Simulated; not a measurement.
# FeO3La, HSE06: a self-consistent calculation at fixed positions

Program: an electronic-structure code (development build), plane waves with its own PAW datasets. The cell is strained, with displaced atoms. It was generated, and needn't be a real material.

## Input

Lengths are in Å, energies in eV and positions fractional. Keys for the starting density, mixing and convergence are left out.

```yaml
crystal:
  lattice:
    - [3.93687, -0.021992, -0.002425]
    - [-0.021992, 3.938946, 0.00234]
    - [-0.002425, 0.00234, 3.90697]
  atoms:
    - { symbol: Fe, position: [0.509347, 0.453282, 0.575103], spin: 4.0 }
    - { symbol: O, position: [0.556041, 0.493858, 0.012686] }
    - { symbol: O, position: [0.041268, 0.458733, 0.524813] }
    - { symbol: O, position: [0.504503, 0.005254, 0.574932] }
    - { symbol: La, position: [0.982132, 0.988966, 0.963482] }
kpoints:
  mp_grid: { grid: [5, 5, 5], shift: [0, 0, 0] }
magnetization:
  spin_polarized: true
scf:
  occupations: { method: gaussian, width: 0.1305 }
hamiltonian:
  pseudopotentials: { kind: paw }
  xc: hse06
basis:
  ecutwfc: 420
```

## Result

- Free energy: -12439.5502 eV per cell, -2487.9100 eV per atom (its zero depends on the PAW datasets)
- Energy extrapolated to zero smearing: -12439.5502 eV per cell
- Valence electrons: 45
- k-points at the start of the run: 63
- Spin: collinear
- Total spin moment of the cell: about 5.0 μB

Electrons near each atom are the smooth valence density's integral over a sphere (radii in Å: Fe 1.40, O 0.95, La 1.40). The spheres may overlap, only waves up to 11 Å⁻¹ are summed, and the values aren't ionic charges. The spin moments are the program's own, from other spheres that don't overlap.

| Atom | Electrons | Spin moment, μB |
|---|---|---|
| Fe 1 | 16.94 | 3.69 |
| O 2 | 5.83 | 0.23 |
| O 3 | 5.78 | 0.21 |
| O 4 | 5.83 | 0.21 |
| La 5 | 8.10 | 0.00 |

Long-wave Fourier components of the smooth valence density, as its integral over the cell times exp(-iG·r), in electrons:

| h k l | d, Å | Re | Im |
|---|---|---|---|
| 0 1 0 | 3.939 | -11.4 | -4.99 |
| 1 0 0 | 3.937 | -12.0 | 2.02 |
| 0 0 1 | 3.907 | -10.2 | 9.84 |
| 1 -1 0 | 2.800 | 9.47 | -3.07 |
| 0 1 1 | 2.776 | 10.0 | 1.87 |
| 1 0 -1 | 2.775 | 8.67 | 7.40 |
| 0 1 -1 | 2.772 | 6.84 | 6.26 |
| 1 0 1 | 2.771 | 8.36 | -2.74 |
| 1 1 0 | 2.769 | 9.23 | 2.04 |
| 1 -1 -1 | 2.278 | 2.92 | -2.26 |
| 1 -1 1 | 2.274 | 5.05 | 1.92 |
| 1 1 -1 | 2.259 | 5.39 | -5.01 |
| 1 1 1 | 2.259 | 2.88 | -0.73 |
| 0 2 0 | 1.969 | 16.7 | 6.24 |

This state isn't known to be the ground state. A hybrid can settle in a wrong state on a partly filled d or f shell, so these values are doubtful.
